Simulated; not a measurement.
# Ca2H2Cl2, r2SCAN: a self-consistent calculation at fixed positions

Program: an electronic-structure code (development build), plane waves with its own PAW datasets. The cell is strained, with displaced atoms. It was generated, and needn't be a real material.

## Input

Lengths are in Å, energies in eV and positions fractional. Keys for the starting density, mixing and convergence are left out.

```yaml
crystal:
  lattice:
    - [4.076204, -0.052874, 0.029792]
    - [-0.052874, 3.933843, 0.072717]
    - [0.053078, 0.129553, 6.896203]
  atoms:
    - { symbol: Ca, position: [0.012964, 0.505142, 0.149527] }
    - { symbol: Ca, position: [0.495805, 0.00936, 0.84695] }
    - { symbol: H, position: [0.996164, 0.006601, 0.982336] }
    - { symbol: H, position: [0.498674, 0.506256, 0.994235] }
    - { symbol: Cl, position: [0.008409, 0.511742, 0.691439] }
    - { symbol: Cl, position: [0.505477, 0.987885, 0.302438] }
kpoints:
  mp_grid: { grid: [5, 5, 3], shift: [0.0, 0.0, 0.0] }
magnetization:
  spin_polarized: false
scf:
  occupations: { method: fermi_dirac, width: 0.097 }
  lower_state_search: "off"
hamiltonian:
  pseudopotentials: { kind: paw }
  xc: r2scan
basis:
  ecutwfc: 500
```

## Result

- Free energy: -5852.2040 eV per cell, -975.3673 eV per atom (its zero depends on the PAW datasets)
- Energy extrapolated to zero smearing: -5852.2040 eV per cell
- Valence electrons: 36
- k-points at the start of the run: 38
- Spin: not polarised

Electrons near each atom are the smooth valence density's integral over a sphere (radii in Å: Ca 1.40, H 0.66, Cl 1.28). The spheres may overlap, only waves up to 11 Å⁻¹ are summed, and the values aren't ionic charges.

| Atom | Electrons |
|---|---|
| Ca 1 | 8.37 |
| Ca 2 | 8.40 |
| H 3 | 0.71 |
| H 4 | 0.71 |
| Cl 5 | 6.24 |
| Cl 6 | 6.24 |

Long-wave Fourier components of the smooth valence density, as its integral over the cell times exp(-iG·r), in electrons:

| h k l | d, Å | Re | Im |
|---|---|---|---|
| 0 0 1 | 6.892 | 7.76 | 0.20 |
| 1 0 0 | 4.075 | -0.03 | -0.83 |
| 0 1 0 | 3.931 | -0.01 | 0.55 |
| 1 0 1 | 3.532 | 0.01 | -2.34 |
| 1 0 -1 | 3.484 | -0.15 | 1.65 |
| 0 1 1 | 3.471 | 0.53 | 1.86 |
| 0 0 2 | 3.446 | -8.57 | -0.08 |
| 0 1 -1 | 3.361 | -0.43 | -2.52 |
| 1 -1 0 | 2.868 | -15.7 | 0.19 |
| 1 1 0 | 2.792 | -15.1 | 1.00 |
| 1 -1 -1 | 2.663 | -3.30 | -0.16 |
| 1 0 2 | 2.652 | -0.08 | -12.9 |
| 0 1 2 | 2.641 | 0.08 | 13.0 |
| 1 -1 1 | 2.632 | -1.50 | -0.02 |

This state isn't known to be the ground state.
